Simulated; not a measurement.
# O3PrCr, r2SCAN: a self-consistent calculation at fixed positions

Program: an electronic-structure code (development build), plane waves with its own PAW datasets. The cell matches entry 4124863 of the Crystallography Open Database, at 1.002 times its volume per atom.

## Input

Lengths are in Å, energies in eV and positions fractional. Keys for the starting density, mixing and convergence are left out.

```yaml
crystal:
  lattice:
    - [3.891901, 0.0, 0.0]
    - [0.0, 3.891901, 0.0]
    - [0.0, 0.0, 3.891901]
  atoms:
    - { symbol: O, position: [0.5, 0.5, 0.0] }
    - { symbol: O, position: [0.0, 0.5, 0.5] }
    - { symbol: O, position: [0.5, 0.0, 0.5] }
    - { symbol: Pr, position: [0.0, 0.0, 0.0] }
    - { symbol: Cr, position: [0.5, 0.5, 0.5] }
kpoints:
  mp_grid: { grid: [5, 5, 5], shift: [0.0, 0.0, 0.0] }
magnetization:
  spin_polarized: false
scf:
  occupations: { method: fermi_dirac }
  lower_state_search: standard
hamiltonian:
  pseudopotentials: { kind: paw }
  xc: r2scan
basis:
  ecutwfc: 500
```

## Result

- Free energy: -12041.3396 eV per cell, -2408.2679 eV per atom (its zero depends on the PAW datasets)
- Energy extrapolated to zero smearing: -12041.1058 eV per cell
- Valence electrons: 45
- k-points at the start of the run: 63 (the crystal's symmetry wasn't imposed)
- Spin: not polarised

Electrons near each atom are the smooth valence density's integral over a sphere (radii in Å: O 0.95, Pr 1.40, Cr 1.40). The spheres may overlap, only waves up to 11 Å⁻¹ are summed, and the values aren't ionic charges.

| Atom | Electrons |
|---|---|
| O 1 | 5.74 |
| O 2 | 5.74 |
| O 3 | 5.74 |
| Pr 4 | 10.25 |
| Cr 5 | 14.48 |

Long-wave Fourier components of the smooth valence density, as its integral over the cell times exp(-iG·r), in electrons:

| h k l | d, Å | Re | Im |
|---|---|---|---|
| 0 0 1 | 3.892 | -8.29 | 0.00 |
| 0 1 0 | 3.892 | -8.29 | 0.00 |
| 1 0 0 | 3.892 | -8.29 | 0.00 |
| 0 1 1 | 2.752 | 9.41 | 0.00 |
| 0 1 -1 | 2.752 | 9.41 | 0.00 |
| 1 0 1 | 2.752 | 9.41 | 0.00 |
| 1 0 -1 | 2.752 | 9.41 | 0.00 |
| 1 1 0 | 2.752 | 9.41 | 0.00 |
| 1 -1 0 | 2.752 | 9.41 | 0.00 |
| 1 1 1 | 2.247 | 6.51 | 0.00 |
| 1 1 -1 | 2.247 | 6.51 | 0.00 |
| 1 -1 1 | 2.247 | 6.51 | 0.00 |
| 1 -1 -1 | 2.247 | 6.51 | 0.00 |
| 0 0 2 | 1.946 | 17.3 | 0.00 |

This state isn't known to be the ground state.
